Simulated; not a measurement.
# PB, r2SCAN: a self-consistent calculation at fixed positions

Program: an electronic-structure code (development build), plane waves with its own PAW datasets. The cell is a known structure type with other elements put in, at an estimated volume. It was generated, and needn't be a real material.

## Input

Lengths are in Å, energies in eV and positions fractional. Keys for the starting density, mixing and convergence are left out.

```yaml
crystal:
  lattice:
    - [0.0, 2.332712, 2.332712]
    - [2.332712, 0.0, 2.332712]
    - [2.332712, 2.332712, 0.0]
  atoms:
    - { symbol: P, position: [0.5, 0.5, 0.5] }
    - { symbol: B, position: [0.0, 0.0, 0.0] }
kpoints:
  mp_grid: { grid: [7, 7, 7], shift: [0.0, 0.0, 0.0] }
magnetization:
  spin_polarized: false
scf:
  occupations: { method: fermi_dirac, width: 0.0865 }
  lower_state_search: "off"
hamiltonian:
  pseudopotentials: { kind: paw }
  xc: r2scan
basis:
  ecutwfc: 500
```

## Result

- Free energy: -913.8280 eV per cell, -456.9140 eV per atom (its zero depends on the PAW datasets)
- Energy extrapolated to zero smearing: -913.8174 eV per cell
- Valence electrons: 8
- k-points at the start of the run: 20
- Spin: not polarised

Electrons near each atom are the smooth valence density's integral over a sphere (radii in Å: P 1.39, B 1.15). The spheres may overlap, only waves up to 11 Å⁻¹ are summed, and the values aren't ionic charges.

| Atom | Electrons |
|---|---|
| P 1 | 4.46 |
| B 2 | 2.49 |

Long-wave Fourier components of the smooth valence density, as its integral over the cell times exp(-iG·r), in electrons:

| h k l | d, Å | Re | Im |
|---|---|---|---|
| 0 0 1 | 2.694 | -0.25 | 0.00 |
| 0 1 0 | 2.694 | -0.25 | 0.00 |
| 1 0 0 | 2.694 | -0.25 | 0.00 |
| 1 1 1 | 2.694 | -0.25 | 0.00 |
| 0 1 1 | 2.333 | 1.48 | 0.00 |
| 1 0 1 | 2.333 | 1.48 | 0.00 |
| 1 1 0 | 2.333 | 1.48 | 0.00 |
| 1 1 -1 | 1.407 | 0.18 | 0.00 |
| 1 2 0 | 1.407 | 0.18 | 0.00 |
| 2 1 0 | 1.407 | 0.18 | 0.00 |
| 2 2 1 | 1.407 | 0.18 | 0.00 |
| 0 1 2 | 1.407 | 0.18 | 0.00 |
| 0 2 1 | 1.407 | 0.18 | 0.00 |
| 1 0 2 | 1.407 | 0.18 | 0.00 |

This state isn't known to be the ground state.
